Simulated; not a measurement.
# Rb2Ta2Se2, PBE: a self-consistent calculation at fixed positions

Program: an electronic-structure code (development build), plane waves with its own PAW datasets. The cell is a known structure type with other elements put in, at an estimated volume. It was generated, and needn't be a real material.

## Input

Lengths are in Å, energies in eV and positions fractional. Keys for the starting density, mixing and convergence are left out.

```yaml
crystal:
  lattice:
    - [4.757816, 0.0, 0.0]
    - [0.0, 4.757816, 0.0]
    - [0.0, 0.0, 7.658503]
  atoms:
    - { symbol: Rb, position: [0.0, 0.5, 0.6493] }
    - { symbol: Rb, position: [0.5, 0.0, 0.3507] }
    - { symbol: Ta, position: [0.0, 0.0, 0.0] }
    - { symbol: Ta, position: [0.5, 0.5, 0.0] }
    - { symbol: Se, position: [0.0, 0.5, 0.2056] }
    - { symbol: Se, position: [0.5, 0.0, 0.7944] }
kpoints:
  mp_grid: { grid: [4, 4, 3], shift: [0.0, 0.0, 0.0] }
magnetization:
  spin_polarized: false
scf:
  occupations: { method: fermi_dirac }
  lower_state_search: "off"
hamiltonian:
  pseudopotentials: { kind: paw }
  xc: pbe
basis:
  ecutwfc: 420
```

## Result

- Free energy: -37336.3989 eV per cell, -6222.7332 eV per atom (its zero depends on the PAW datasets)
- Energy extrapolated to zero smearing: -37336.3314 eV per cell
- Valence electrons: 76
- k-points at the start of the run: 12
- Spin: not polarised

Electrons near each atom are the smooth valence density's integral over a sphere (radii in Å: Rb 1.40, Ta 1.40, Se 1.40). The spheres may overlap, only waves up to 11 Å⁻¹ are summed, and the values aren't ionic charges.

| Atom | Electrons |
|---|---|
| Rb 1 | 7.51 |
| Rb 2 | 7.51 |
| Ta 3 | 10.91 |
| Ta 4 | 10.91 |
| Se 5 | 15.00 |
| Se 6 | 15.00 |

Long-wave Fourier components of the smooth valence density, as its integral over the cell times exp(-iG·r), in electrons:

| h k l | d, Å | Re | Im |
|---|---|---|---|
| 0 0 1 | 7.659 | 22.3 | 0.00 |
| 0 1 1 | 4.041 | 0.00 | 15.4 |
| 0 1 -1 | 4.041 | 0.00 | -15.4 |
| 1 0 1 | 4.041 | 0.00 | -15.4 |
| 1 0 -1 | 4.041 | 0.00 | 15.4 |
| 0 0 2 | 3.829 | -7.96 | 0.00 |
| 1 1 0 | 3.364 | -18.1 | 0.00 |
| 1 -1 0 | 3.364 | -18.1 | 0.00 |
| 1 1 1 | 3.080 | 12.5 | 0.00 |
| 1 1 -1 | 3.080 | 12.5 | 0.00 |
| 1 -1 1 | 3.080 | 12.5 | 0.00 |
| 1 -1 -1 | 3.080 | 12.5 | 0.00 |
| 0 1 2 | 2.983 | 0.00 | 19.2 |
| 0 1 -2 | 2.983 | 0.00 | -19.2 |

This state isn't known to be the ground state.
